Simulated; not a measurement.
# FeAlF5, a composed functional: a self-consistent calculation at fixed positions

Program: an electronic-structure code (development build), plane waves with its own PAW datasets. The cell is strained, with displaced atoms. It was generated, and needn't be a real material.

## Input

Lengths are in Å, energies in eV and positions fractional. Keys for the starting density, mixing and convergence are left out.

```yaml
crystal:
  lattice:
    - [-0.001524, 0.013781, 3.664205]
    - [3.745973, -3.083652, 1.818497]
    - [3.681554, 3.004676, -1.821679]
  atoms:
    - { symbol: Fe, position: [0.013164, 0.98461, 0.010898] }
    - { symbol: Al, position: [0.991107, 0.510396, 0.505885] }
    - { symbol: F, position: [0.048536, 0.74978, 0.710252] }
    - { symbol: F, position: [0.014514, 0.253724, 0.291303] }
    - { symbol: F, position: [0.510252, 0.511534, 0.498329] }
    - { symbol: F, position: [0.717307, 0.767132, 0.182711] }
    - { symbol: F, position: [0.249135, 0.223491, 0.753762] }
kpoints:
  mp_grid: { grid: [6, 4, 4], shift: [0.5, 0.5, 0.5] }
magnetization:
  spin_polarized: false
scf:
  occupations: { method: gaussian, width: 0.0175 }
  lower_state_search: "off"
hamiltonian:
  pseudopotentials: { kind: paw }
  xc: { exchange: r2scan, correlation: pbe }
basis:
  ecutwfc: 500
```

## Result

- Free energy: -9079.1034 eV per cell, -1297.0148 eV per atom (its zero depends on the PAW datasets)
- Energy extrapolated to zero smearing: -9079.1034 eV per cell
- Valence electrons: 54
- k-points at the start of the run: 48
- Spin: not polarised

Electrons near each atom are the smooth valence density's integral over a sphere (radii in Å: Fe 1.40, Al 1.40, F 0.96). The spheres may overlap, only waves up to 11 Å⁻¹ are summed, and the values aren't ionic charges.

| Atom | Electrons |
|---|---|
| Fe 1 | 14.99 |
| Al 2 | 5.94 |
| F 3 | 6.85 |
| F 4 | 6.83 |
| F 5 | 6.87 |
| F 6 | 6.80 |
| F 7 | 6.85 |

Long-wave Fourier components of the smooth valence density, as its integral over the cell times exp(-iG·r), in electrons:

| h k l | d, Å | Re | Im |
|---|---|---|---|
| 0 1 0 | 4.764 | 7.26 | 1.85 |
| 0 0 1 | 4.665 | 5.19 | -0.37 |
| 0 1 1 | 3.713 | 19.1 | 2.80 |
| 1 0 -1 | 3.287 | 1.61 | 1.19 |
| 1 1 0 | 3.285 | 6.63 | -2.42 |
| 1 0 0 | 3.152 | 16.3 | -2.91 |
| 1 1 -1 | 3.131 | 13.9 | -0.11 |
| 0 1 -1 | 3.050 | 17.8 | 3.12 |
| 1 -1 -1 | 2.417 | -3.76 | 0.56 |
| 1 2 0 | 2.406 | -5.75 | 3.96 |
| 1 1 1 | 2.389 | -5.67 | 1.47 |
| 0 2 0 | 2.382 | -4.23 | 0.90 |
| 1 0 -2 | 2.381 | -5.55 | 3.40 |
| 0 0 2 | 2.333 | -1.61 | -4.46 |

This state isn't known to be the ground state.
